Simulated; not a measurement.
# Ni8Hf4, PBE: a self-consistent calculation at fixed positions

Program: an electronic-structure code (development build), plane waves with its own PAW datasets. The cell is strained, with displaced atoms. It was generated, and needn't be a real material.

## Input

Lengths are in Å, energies in eV and positions fractional. Keys for the starting density, mixing and convergence are left out.

```yaml
crystal:
  lattice:
    - [-3.488327, -0.038115, 3.679651]
    - [3.200886, -0.179655, 3.39221]
    - [-0.14154, 6.78503, -0.217769]
  atoms:
    - { symbol: Ni, position: [0.028897, 0.262696, 0.636836] }
    - { symbol: Ni, position: [0.485847, 0.735086, 0.136657] }
    - { symbol: Ni, position: [0.209879, 0.50578, 0.842282] }
    - { symbol: Ni, position: [0.761218, 0.986148, 0.370707] }
    - { symbol: Ni, position: [0.234515, 0.950713, 0.379592] }
    - { symbol: Ni, position: [0.712441, 0.458764, 0.886134] }
    - { symbol: Ni, position: [0.057695, 0.708413, 0.575964] }
    - { symbol: Ni, position: [0.514709, 0.260726, 0.128649] }
    - { symbol: Hf, position: [0.956053, 0.967262, 0.977888] }
    - { symbol: Hf, position: [0.505975, 0.525182, 0.504613] }
    - { symbol: Hf, position: [0.983054, 0.454609, 0.274875] }
    - { symbol: Hf, position: [0.512085, 0.980526, 0.756497] }
kpoints:
  mp_grid: { grid: [4, 4, 3], shift: [0.0, 0.0, 0.0] }
magnetization:
  spin_polarized: false
scf:
  occupations: { method: fermi_dirac }
  lower_state_search: "off"
hamiltonian:
  pseudopotentials: { kind: paw }
  xc: pbe
basis:
  ecutwfc: 420
```

## Result

- Free energy: -109604.0238 eV per cell, -9133.6687 eV per atom (its zero depends on the PAW datasets)
- Energy extrapolated to zero smearing: -109603.8577 eV per cell
- Valence electrons: 248
- k-points at the start of the run: 26
- Spin: not polarised

Electrons near each atom are the smooth valence density's integral over a sphere (radii in Å: Ni 1.38, Hf 1.40). The spheres may overlap, only waves up to 11 Å⁻¹ are summed, and the values aren't ionic charges.

| Atom | Electrons |
|---|---|
| Ni 1 | 18.48 |
| Ni 2 | 18.13 |
| Ni 3 | 18.37 |
| Ni 4 | 18.02 |
| Ni 5 | 18.32 |
| Ni 6 | 18.14 |
| Ni 7 | 18.75 |
| Ni 8 | 18.11 |
| Hf 9 | 24.14 |
| Hf 10 | 24.32 |
| Hf 11 | 24.28 |
| Hf 12 | 24.23 |

Long-wave Fourier components of the smooth valence density, as its integral over the cell times exp(-iG·r), in electrons:

| h k l | d, Å | Re | Im |
|---|---|---|---|
| 0 0 1 | 6.770 | -8.19 | 1.14 |
| 1 0 0 | 5.062 | 0.84 | 2.42 |
| 0 1 0 | 4.647 | -7.69 | 6.59 |
| 1 0 -1 | 4.078 | -17.3 | 13.7 |
| 1 0 1 | 4.030 | -1.95 | 16.2 |
| 0 1 -1 | 3.973 | 3.09 | -6.06 |
| 0 1 1 | 3.703 | 8.00 | -11.7 |
| 1 1 0 | 3.521 | 11.0 | 0.02 |
| 0 0 2 | 3.385 | -0.03 | 13.0 |
| 1 -1 0 | 3.333 | -12.0 | 12.8 |
| 1 1 -1 | 3.211 | 9.47 | 14.1 |
| 1 -1 1 | 3.046 | -0.62 | -6.20 |
| 1 1 1 | 3.043 | -1.71 | 1.40 |
| 1 -1 -1 | 2.938 | 12.7 | -0.78 |

This state isn't known to be the ground state.
